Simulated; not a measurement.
# ZnCl2, a composed functional: a self-consistent calculation at fixed positions

Program: an electronic-structure code (development build), plane waves with its own PAW datasets. The cell is a known structure type with other elements put in, then strained and with its atoms displaced. It was generated, and needn't be a real material.

## Input

Lengths are in Å, energies in eV and positions fractional. Keys for the starting density, mixing and convergence are left out.

```yaml
crystal:
  lattice:
    - [3.594049, -0.013998, 0.013445]
    - [-1.809147, 3.16963, -0.041445]
    - [0.02209, -0.065876, 6.005053]
  atoms:
    - { symbol: Zn, position: [0.059004, 0.989706, 0.99562] }
    - { symbol: Cl, position: [0.31325, 0.635593, 0.231502] }
    - { symbol: Cl, position: [0.689385, 0.351551, 0.740866] }
kpoints:
  mp_grid: { grid: [4, 4, 2], shift: [0, 0, 0] }
magnetization:
  spin_polarized: false
scf:
  occupations: { method: fermi_dirac, width: 0.0436 }
hamiltonian:
  pseudopotentials: { kind: paw }
  xc:
    exchange: pbe
    correlation: pbe
    exx: { coeff: 0.41, omega: 0.229 }
basis:
  ecutwfc: 420
```

## Result

The hybrid ran on the mesh above. Its free energy and density were then corrected to a 6×6×3 mesh, by adding the change that a PBE run showed between the two meshes.

- Free energy: -5483.7037 eV per cell, -1827.9012 eV per atom (its zero depends on the PAW datasets)
- Valence electrons: 26
- k-points at the start of the run: 20
- Spin: not polarised

Electrons near each atom are the smooth valence density's integral over a sphere (radii in Å: Zn 1.40, Cl 1.28). The spheres may overlap, only waves up to 11 Å⁻¹ are summed, and the values aren't ionic charges.

| Atom | Electrons |
|---|---|
| Zn 1 | 10.92 |
| Cl 2 | 6.24 |
| Cl 3 | 6.22 |

Long-wave Fourier components of the smooth valence density, as its integral over the cell times exp(-iG·r), in electrons:

| h k l | d, Å | Re | Im |
|---|---|---|---|
| 0 0 1 | 6.004 | 10.9 | 0.35 |
| 0 1 0 | 3.162 | 3.81 | 0.36 |
| 1 -1 0 | 3.135 | 4.16 | -3.45 |
| 1 0 0 | 3.114 | 5.15 | -3.08 |
| 0 0 2 | 3.002 | 1.50 | -0.75 |
| 0 1 -1 | 2.823 | 2.95 | 0.55 |
| 1 -1 1 | 2.799 | 12.8 | -3.01 |
| 0 1 1 | 2.773 | 12.6 | 1.33 |
| 1 0 -1 | 2.770 | 13.0 | -3.65 |
| 1 0 1 | 2.760 | 1.78 | -3.20 |
| 1 -1 -1 | 2.759 | 1.70 | -2.88 |
| 0 1 -2 | 2.201 | 9.04 | -0.21 |
| 1 -1 2 | 2.187 | 8.49 | -2.37 |
| 1 0 -2 | 2.166 | 7.92 | -3.16 |

This state isn't known to be the ground state.
